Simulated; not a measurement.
# Mn2InO8Rb, a composed functional: a self-consistent calculation at fixed positions

Program: an electronic-structure code (development build), plane waves with its own PAW datasets. The cell is a known structure type with other elements put in, at an estimated volume. It was generated, and needn't be a real material.

## Input

Lengths are in Å, energies in eV and positions fractional. Keys for the starting density, mixing and convergence are left out.

```yaml
crystal:
  lattice:
    - [5.734999, 0.0, 0.0]
    - [-2.867499, 4.966655, 0.0]
    - [0.0, 0.0, 7.51554]
  atoms:
    - { symbol: Mn, position: [0.3333, 0.6667, 0.24013] }
    - { symbol: Mn, position: [0.6667, 0.3333, 0.75987] }
    - { symbol: In, position: [0.0, 0.0, 0.0] }
    - { symbol: O, position: [0.3333, 0.6667, 0.4935] }
    - { symbol: O, position: [0.6667, 0.3333, 0.5065] }
    - { symbol: Rb, position: [0.0, 0.0, 0.5] }
    - { symbol: O, position: [0.151, 0.302, 0.1738] }
    - { symbol: O, position: [0.698, 0.849, 0.1738] }
    - { symbol: O, position: [0.151, 0.849, 0.1738] }
    - { symbol: O, position: [0.302, 0.151, 0.8262] }
    - { symbol: O, position: [0.849, 0.698, 0.8262] }
    - { symbol: O, position: [0.849, 0.151, 0.8262] }
kpoints:
  mp_grid: { grid: [4, 4, 3], shift: [0.0, 0.0, 0.0] }
magnetization:
  spin_polarized: false
scf:
  occupations: { method: gaussian, width: 0.0131 }
  lower_state_search: "off"
hamiltonian:
  pseudopotentials: { kind: paw }
  xc: { exchange: r2scan, correlation: pbe }
basis:
  ecutwfc: 500
```

## Result

- Free energy: -21233.1624 eV per cell, -1769.4302 eV per atom (its zero depends on the PAW datasets)
- Energy extrapolated to zero smearing: -21233.1616 eV per cell
- Valence electrons: 100
- k-points at the start of the run: 17
- Spin: not polarised

Electrons near each atom are the smooth valence density's integral over a sphere (radii in Å: Mn 1.40, In 1.40, O 0.95, Rb 1.40). The spheres may overlap, only waves up to 11 Å⁻¹ are summed, and the values aren't ionic charges.

| Atom | Electrons |
|---|---|
| Mn 1 | 15.01 |
| Mn 2 | 15.01 |
| In 3 | 12.34 |
| O 4 | 5.38 |
| O 5 | 5.38 |
| Rb 6 | 7.49 |
| O 7 | 5.61 |
| O 8 | 5.61 |
| O 9 | 5.61 |
| O 10 | 5.61 |
| O 11 | 5.61 |
| O 12 | 5.61 |

Long-wave Fourier components of the smooth valence density, as its integral over the cell times exp(-iG·r), in electrons:

| h k l | d, Å | Re | Im |
|---|---|---|---|
| 0 0 1 | 7.516 | 9.90 | 0.00 |
| 1 0 0 | 4.967 | 7.85 | 0.00 |
| 0 1 0 | 4.967 | 7.85 | 0.00 |
| 1 -1 0 | 4.967 | 7.83 | 0.00 |
| 0 1 1 | 4.144 | 38.9 | 0.00 |
| 0 1 -1 | 4.144 | -15.0 | 0.00 |
| 1 0 1 | 4.144 | -15.0 | 0.00 |
| 1 0 -1 | 4.144 | 38.9 | 0.00 |
| 1 -1 1 | 4.144 | 38.9 | 0.00 |
| 1 -1 -1 | 4.144 | -15.0 | 0.00 |
| 0 0 2 | 3.758 | -15.9 | 0.00 |
| 0 1 2 | 2.997 | 19.4 | 0.00 |
| 0 1 -2 | 2.997 | 6.55 | 0.00 |
| 1 0 2 | 2.997 | 6.55 | 0.00 |

This state isn't known to be the ground state.
